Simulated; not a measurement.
# Pd, a composed functional: a self-consistent calculation at fixed positions

Program: an electronic-structure code (development build), plane waves with its own PAW datasets. The system is an isolated atom, molecule or cluster in a periodic box.

## Input

Lengths are in Å, energies in eV and positions fractional. Keys for the starting density, mixing and convergence are left out.

```yaml
crystal:
  lattice:
    - [10.436689, 0.0, 0.0]
    - [0.0, 10.363766, 0.0]
    - [0.0, 0.0, 9.916856]
  atoms:
    - { symbol: Pd, position: [0.233503, 0.239052, 0.292308] }
kpoints:
  mp_grid: { grid: [1, 1, 1], shift: [0.0, 0.0, 0.0] }
magnetization:
  spin_polarized: false
scf:
  occupations: { method: fermi_dirac, width: 0.0879 }
  lower_state_search: "off"
hamiltonian:
  pseudopotentials: { kind: paw }
  xc: { exchange: r2scan, correlation: pbe }
basis:
  ecutwfc: 500
```

## Result

- Free energy: -6981.0894 eV per cell, -6981.0894 eV per atom (its zero depends on the PAW datasets)
- Energy extrapolated to zero smearing: -6981.0875 eV per cell
- Valence electrons: 18
- k-points at the start of the run: 1
- Spin: not polarised

Electrons near each atom are the smooth valence density's integral over a sphere (radii in Å: Pd 1.40). The spheres may overlap, only waves up to 11 Å⁻¹ are summed, and the values aren't ionic charges.

| Atom | Electrons |
|---|---|
| Pd 1 | 17.07 |

Long-wave Fourier components of the smooth valence density, as its integral over the cell times exp(-iG·r), in electrons:

| h k l | d, Å | Re | Im |
|---|---|---|---|
| 1 0 0 | 10.437 | 1.79 | -17.2 |
| 0 1 0 | 10.364 | 1.19 | -17.3 |
| 0 0 1 | 9.917 | -4.53 | -16.7 |
| 1 1 0 | 7.354 | -16.4 | -2.86 |
| 1 -1 0 | 7.354 | 16.7 | 0.58 |
| 1 0 1 | 7.189 | -16.4 | 2.69 |
| 1 0 -1 | 7.189 | 15.5 | 6.01 |
| 0 1 1 | 7.165 | -16.3 | 3.26 |
| 0 1 -1 | 7.165 | 15.7 | 5.46 |
| 1 1 1 | 5.907 | 1.50 | 16.0 |
| 1 1 -1 | 5.907 | 6.80 | -14.5 |
| 1 -1 1 | 5.907 | -3.67 | -15.6 |
| 1 -1 -1 | 5.907 | -4.75 | 15.3 |
| 2 0 0 | 5.218 | -15.2 | -3.20 |

This state isn't known to be the ground state.
